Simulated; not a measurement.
# Na3Br3O3Mo, revPBE: a self-consistent calculation at fixed positions

Program: an electronic-structure code (development build), plane waves with its own PAW datasets. The cell is a known structure type with other elements put in, then strained and with its atoms displaced. It was generated, and needn't be a real material.

## Input

Lengths are in Å, energies in eV and positions fractional. Keys for the starting density, mixing and convergence are left out.

```yaml
crystal:
  lattice:
    - [-0.137537, -3.734957, 5.243386]
    - [3.110085, -1.767126, -5.163998]
    - [6.82577, 0.23981, -0.006964]
  atoms:
    - { symbol: Na, position: [0.221257, 0.431166, 0.28445] }
    - { symbol: Br, position: [0.820251, 0.932449, 0.66166] }
    - { symbol: Br, position: [0.317064, 0.166993, 0.683094] }
    - { symbol: Br, position: [0.117642, 0.435915, 0.67927] }
    - { symbol: O, position: [0.222906, 0.13511, 0.172334] }
    - { symbol: O, position: [0.642729, 0.950826, 0.180205] }
    - { symbol: O, position: [0.920113, 0.609992, 0.121377] }
    - { symbol: Mo, position: [0.919909, 0.935461, 0.045185] }
    - { symbol: Na, position: [0.727026, 0.471024, 0.81018] }
    - { symbol: Na, position: [0.478798, 0.00816, 0.480836] }
kpoints:
  mp_grid: { grid: [4, 4, 3], shift: [0.5, 0.5, 0.0] }
magnetization:
  spin_polarized: false
scf:
  occupations: { method: fermi_dirac }
  lower_state_search: "off"
hamiltonian:
  pseudopotentials: { kind: paw }
  xc: revpbe
basis:
  ecutwfc: 420
```

## Result

- Free energy: -19496.6410 eV per cell, -1949.6641 eV per atom (its zero depends on the PAW datasets)
- Energy extrapolated to zero smearing: -19496.6228 eV per cell
- Valence electrons: 80
- k-points at the start of the run: 24
- Spin: not polarised

Electrons near each atom are the smooth valence density's integral over a sphere (radii in Å: Na 1.40, Br 1.40, O 0.95, Mo 1.40). The spheres may overlap, only waves up to 11 Å⁻¹ are summed, and the values aren't ionic charges.

| Atom | Electrons |
|---|---|
| Na 1 | 8.33 |
| Br 2 | 6.32 |
| Br 3 | 6.30 |
| Br 4 | 6.33 |
| O 5 | 5.45 |
| O 6 | 5.45 |
| O 7 | 5.59 |
| Mo 8 | 12.66 |
| Na 9 | 8.51 |
| Na 10 | 8.39 |

Long-wave Fourier components of the smooth valence density, as its integral over the cell times exp(-iG·r), in electrons:

| h k l | d, Å | Re | Im |
|---|---|---|---|
| 0 0 1 | 5.734 | 5.75 | -3.64 |
| 1 0 0 | 5.294 | 8.41 | 2.16 |
| 1 -1 0 | 5.188 | 10.4 | 0.42 |
| 0 1 1 | 5.161 | 3.59 | 0.57 |
| 1 -1 -1 | 4.763 | 4.53 | -5.75 |
| 1 0 1 | 4.577 | 7.09 | 10.3 |
| 0 1 0 | 4.519 | 9.56 | -3.98 |
| 1 0 -1 | 3.441 | 23.2 | 12.7 |
| 0 1 2 | 3.392 | 21.6 | -4.66 |
| 1 -1 1 | 3.314 | 22.1 | -7.34 |
| 2 -1 0 | 3.216 | 20.1 | -0.55 |
| 1 -2 -1 | 3.137 | 15.0 | 2.31 |
| 1 1 1 | 3.126 | 18.6 | 9.93 |
| 1 -1 -2 | 2.990 | -5.42 | 3.55 |

This state isn't known to be the ground state.
